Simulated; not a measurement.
# Hf4Co4, PBE: a self-consistent calculation at fixed positions

Program: an electronic-structure code (development build), plane waves with its own PAW datasets. The cell is disordered. It was generated, and needn't be a real material.

## Input

Lengths are in Å, energies in eV and positions fractional. Keys for the starting density, mixing and convergence are left out.

```yaml
crystal:
  lattice:
    - [5.205807, -0.019325, -0.483803]
    - [0.238481, 5.067059, 0.263801]
    - [-0.151391, 0.163118, 5.36953]
  atoms:
    - { symbol: Hf, position: [0.660576, 0.83988, 0.534567] }
    - { symbol: Hf, position: [0.636262, 0.375502, 0.254053] }
    - { symbol: Hf, position: [0.090082, 0.689821, 0.272166] }
    - { symbol: Hf, position: [0.19418, 0.115464, 0.637838] }
    - { symbol: Co, position: [0.222824, 0.622772, 0.826815] }
    - { symbol: Co, position: [0.605238, 0.375671, 0.764672] }
    - { symbol: Co, position: [0.039179, 0.179605, 0.074799] }
    - { symbol: Co, position: [0.627682, 0.926437, 0.045114] }
kpoints:
  mp_grid: { grid: [4, 4, 4], shift: [0.0, 0.0, 0.0] }
magnetization:
  spin_polarized: false
scf:
  occupations: { method: fermi_dirac }
  lower_state_search: "off"
hamiltonian:
  pseudopotentials: { kind: paw }
  xc: pbe
basis:
  ecutwfc: 420
```

## Result

- Free energy: -83388.9311 eV per cell, -10423.6164 eV per atom (its zero depends on the PAW datasets)
- Energy extrapolated to zero smearing: -83388.7407 eV per cell
- Valence electrons: 172
- k-points at the start of the run: 36
- Spin: not polarised

Electrons near each atom are the smooth valence density's integral over a sphere (radii in Å: Hf 1.40, Co 1.39). The spheres may overlap, only waves up to 11 Å⁻¹ are summed, and the values aren't ionic charges.

| Atom | Electrons |
|---|---|
| Hf 1 | 24.13 |
| Hf 2 | 24.11 |
| Hf 3 | 24.06 |
| Hf 4 | 24.04 |
| Co 5 | 16.61 |
| Co 6 | 16.74 |
| Co 7 | 16.65 |
| Co 8 | 16.68 |

Long-wave Fourier components of the smooth valence density, as its integral over the cell times exp(-iG·r), in electrons:

| h k l | d, Å | Re | Im |
|---|---|---|---|
| 0 0 1 | 5.315 | -3.23 | -5.14 |
| 1 0 0 | 5.184 | -5.26 | 4.43 |
| 0 1 0 | 5.057 | 2.96 | 1.96 |
| 1 0 -1 | 3.966 | -13.5 | 10.9 |
| 0 1 1 | 3.832 | 1.09 | -1.83 |
| 1 1 0 | 3.711 | 7.66 | 3.73 |
| 1 -1 0 | 3.535 | 3.53 | -4.20 |
| 0 1 -1 | 3.515 | -14.0 | -20.6 |
| 1 0 1 | 3.500 | 25.8 | -14.8 |
| 1 -1 -1 | 3.163 | -5.59 | -4.23 |
| 1 1 -1 | 3.080 | 2.71 | 14.5 |
| 1 1 1 | 3.007 | 28.2 | -1.97 |
| 1 -1 1 | 2.765 | -25.4 | 31.1 |
| 0 0 2 | 2.658 | -20.8 | -21.4 |

This state isn't known to be the ground state.
